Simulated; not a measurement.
# H6K2Be2, PBE: a self-consistent calculation at fixed positions

Program: an electronic-structure code (development build), plane waves with its own PAW datasets. The cell is a known structure type with other elements put in, then strained and with its atoms displaced. It was generated, and needn't be a real material.

## Input

Lengths are in Å, energies in eV and positions fractional. Keys for the starting density, mixing and convergence are left out.

```yaml
crystal:
  lattice:
    - [4.773184, -0.023925, 0.028525]
    - [-0.027863, 5.327473, -0.070048]
    - [-2.224874, -0.0767, 6.904409]
  atoms:
    - { symbol: H, position: [0.916366, 0.23912, 0.619951] }
    - { symbol: H, position: [0.109039, 0.754232, 0.361565] }
    - { symbol: K, position: [0.212106, 0.769713, 0.768671] }
    - { symbol: K, position: [0.829021, 0.249723, 0.238797] }
    - { symbol: H, position: [0.703056, 0.466909, 0.842743] }
    - { symbol: H, position: [0.278434, 0.961782, 0.176444] }
    - { symbol: H, position: [0.280466, 0.561232, 0.169937] }
    - { symbol: H, position: [0.697089, 0.066574, 0.822074] }
    - { symbol: Be, position: [0.754809, 0.240937, 0.759922] }
    - { symbol: Be, position: [0.229454, 0.768979, 0.251717] }
kpoints:
  mp_grid: { grid: [4, 4, 3], shift: [0.0, 0.0, 0.5] }
magnetization:
  spin_polarized: false
scf:
  occupations: { method: fermi_dirac }
  lower_state_search: "off"
hamiltonian:
  pseudopotentials: { kind: paw }
  xc: pbe
basis:
  ecutwfc: 420
```

## Result

- Free energy: -3355.6159 eV per cell, -335.5616 eV per atom (its zero depends on the PAW datasets)
- Energy extrapolated to zero smearing: -3355.6159 eV per cell
- Valence electrons: 28
- k-points at the start of the run: 26
- Spin: not polarised

Electrons near each atom are the smooth valence density's integral over a sphere (radii in Å: H 0.66, K 1.40, Be 1.31). The spheres may overlap, only waves up to 11 Å⁻¹ are summed, and the values aren't ionic charges.

| Atom | Electrons |
|---|---|
| H 1 | 0.69 |
| H 2 | 0.82 |
| K 3 | 7.79 |
| K 4 | 7.80 |
| H 5 | 0.70 |
| H 6 | 0.77 |
| H 7 | 0.73 |
| H 8 | 0.83 |
| Be 9 | 2.57 |
| Be 10 | 2.93 |

Long-wave Fourier components of the smooth valence density, as its integral over the cell times exp(-iG·r), in electrons:

| h k l | d, Å | Re | Im |
|---|---|---|---|
| 0 0 1 | 6.916 | 2.13 | -0.19 |
| 0 1 0 | 5.326 | 1.17 | -0.04 |
| 1 0 0 | 4.551 | 5.63 | -0.84 |
| 1 0 -1 | 4.470 | -7.00 | 1.72 |
| 0 1 -1 | 4.273 | 8.19 | -0.41 |
| 0 1 1 | 4.168 | -8.37 | 0.97 |
| 1 -1 0 | 3.490 | -13.9 | 0.47 |
| 0 0 2 | 3.458 | -14.8 | 0.71 |
| 1 1 0 | 3.430 | 14.3 | -2.04 |
| 1 -1 -1 | 3.425 | -4.35 | -0.12 |
| 1 1 -1 | 3.423 | 3.42 | -0.50 |
| 1 0 1 | 3.365 | 3.69 | -1.80 |
| 1 0 -2 | 3.268 | -3.52 | 1.00 |
| 0 1 -2 | 2.935 | 1.56 | -0.07 |

This state isn't known to be the ground state.
